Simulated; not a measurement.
# GeRu, PBE0: a self-consistent calculation at fixed positions

Program: an electronic-structure code (development build), plane waves with its own PAW datasets. The cell is a known structure type with other elements put in, at an estimated volume. It was generated, and needn't be a real material.

## Input

Lengths are in Å, energies in eV and positions fractional. Keys for the starting density, mixing and convergence are left out.

```yaml
crystal:
  lattice:
    - [3.08596, 0.0, 0.0]
    - [0.0, 3.08596, 0.0]
    - [0.0, 0.0, 3.08596]
  atoms:
    - { symbol: Ge, position: [0.5, 0.5, 0.5] }
    - { symbol: Ru, position: [0.0, 0.0, 0.0] }
kpoints:
  mp_grid: { grid: [4, 4, 4], shift: [0, 0, 0] }
magnetization:
  spin_polarized: false
scf:
  occupations: { method: cold, width: 0.1668 }
hamiltonian:
  pseudopotentials: { kind: paw }
  xc: pbe0
basis:
  ecutwfc: 420
```

## Result

The hybrid ran on the mesh above. Its free energy and density were then corrected to a 6×6×6 mesh, by adding the change that a PBE run showed between the two meshes.

- Free energy: -10176.3066 eV per cell, -5088.1533 eV per atom (its zero depends on the PAW datasets)
- Valence electrons: 30
- k-points at the start of the run: 10
- Spin: not polarised

Electrons near each atom are the smooth valence density's integral over a sphere (radii in Å: Ge 1.40, Ru 1.40). The spheres may overlap, only waves up to 11 Å⁻¹ are summed, and the values aren't ionic charges.

| Atom | Electrons |
|---|---|
| Ge 1 | 13.19 |
| Ru 2 | 15.11 |

Long-wave Fourier components of the smooth valence density, as the integral over the cell of the density times exp(-iG·r), in electrons:

| h k l | d, Å | Re | Im |
|---|---|---|---|
| 0 0 1 | 3.086 | 0.15 | 0.00 |
| 0 1 0 | 3.086 | 0.15 | 0.00 |
| 1 0 0 | 3.086 | 0.15 | 0.00 |
| 0 1 1 | 2.182 | 14.4 | 0.00 |
| 0 1 -1 | 2.182 | 14.4 | 0.00 |
| 1 0 1 | 2.182 | 14.4 | 0.00 |
| 1 0 -1 | 2.182 | 14.4 | 0.00 |
| 1 1 0 | 2.182 | 14.4 | 0.00 |
| 1 -1 0 | 2.182 | 14.4 | 0.00 |
| 1 1 1 | 1.782 | -1.96 | 0.00 |
| 1 1 -1 | 1.782 | -1.96 | 0.00 |
| 1 -1 1 | 1.782 | -1.96 | 0.00 |
| 1 -1 -1 | 1.782 | -1.96 | 0.00 |
| 0 0 2 | 1.543 | 9.08 | 0.00 |

A later search on this cell and these settings reached a state 40 meV per atom lower, so the state above isn't the ground state.
